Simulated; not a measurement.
# Ag4Lu, r2SCANh: a self-consistent calculation at fixed positions

Program: an electronic-structure code (development build), plane waves with its own PAW datasets. The cell is strained, with displaced atoms. It was generated, and needn't be a real material.

## Input

Lengths are in Å, energies in eV and positions fractional. Keys for the starting density, mixing and convergence are left out.

```yaml
crystal:
  lattice:
    - [-0.085734, 0.018228, 4.101061]
    - [3.413902, -3.36283, 1.967153]
    - [3.416576, 3.27977, -2.104671]
  atoms:
    - { symbol: Ag, position: [0.394124, 0.837581, 0.601521] }
    - { symbol: Ag, position: [0.180967, 0.377313, 0.813013] }
    - { symbol: Ag, position: [0.635833, 0.211548, 0.491467] }
    - { symbol: Ag, position: [0.833308, 0.584938, 0.235397] }
    - { symbol: Lu, position: [0.113637, 0.92099, 0.976062] }
kpoints:
  mp_grid: { grid: [3, 2, 2], shift: [0, 0, 0] }
magnetization:
  spin_polarized: false
scf:
  occupations: { method: fermi_dirac, width: 0.0136 }
hamiltonian:
  pseudopotentials: { kind: paw }
  xc: r2scanh
basis:
  ecutwfc: 500
```

## Result

The hybrid ran on the mesh above. Its free energy and density were then corrected to a 5×4×4 mesh, by adding the change that an r2SCAN run showed between the two meshes.

- Free energy: -45156.0227 eV per cell, -9031.2045 eV per atom (its zero depends on the PAW datasets)
- Valence electrons: 101
- k-points at the start of the run: 8
- Spin: not polarised

Electrons near each atom are the smooth valence density's integral over a sphere (radii in Å: Ag 1.40, Lu 1.40). The spheres may overlap, only waves up to 11 Å⁻¹ are summed, and the values aren't ionic charges.

| Atom | Electrons |
|---|---|
| Ag 1 | 18.29 |
| Ag 2 | 18.26 |
| Ag 3 | 18.24 |
| Ag 4 | 18.14 |
| Lu 5 | 23.02 |

Long-wave Fourier components of the smooth valence density, as its integral over the cell times exp(-iG·r), in electrons:

| h k l | d, Å | Re | Im |
|---|---|---|---|
| 0 1 0 | 4.825 | 5.42 | 5.11 |
| 0 0 1 | 4.709 | -0.41 | 10.6 |
| 1 0 -1 | 3.579 | 3.51 | -14.1 |
| 1 0 0 | 3.503 | 6.71 | -10.8 |
| 1 1 -1 | 3.478 | 4.40 | -6.28 |
| 1 1 0 | 3.452 | 2.55 | -8.24 |
| 0 1 1 | 3.412 | 8.78 | 18.8 |
| 0 1 -1 | 3.330 | -4.80 | 0.28 |
| 1 -1 -1 | 2.505 | 45.0 | -7.68 |
| 1 0 -2 | 2.463 | -11.2 | -18.5 |
| 1 -1 0 | 2.462 | -10.5 | -15.9 |
| 1 1 -2 | 2.414 | 49.3 | 6.37 |
| 0 2 0 | 2.413 | -0.48 | 18.1 |
| 1 2 0 | 2.409 | 53.4 | -0.18 |

This state isn't known to be the ground state.
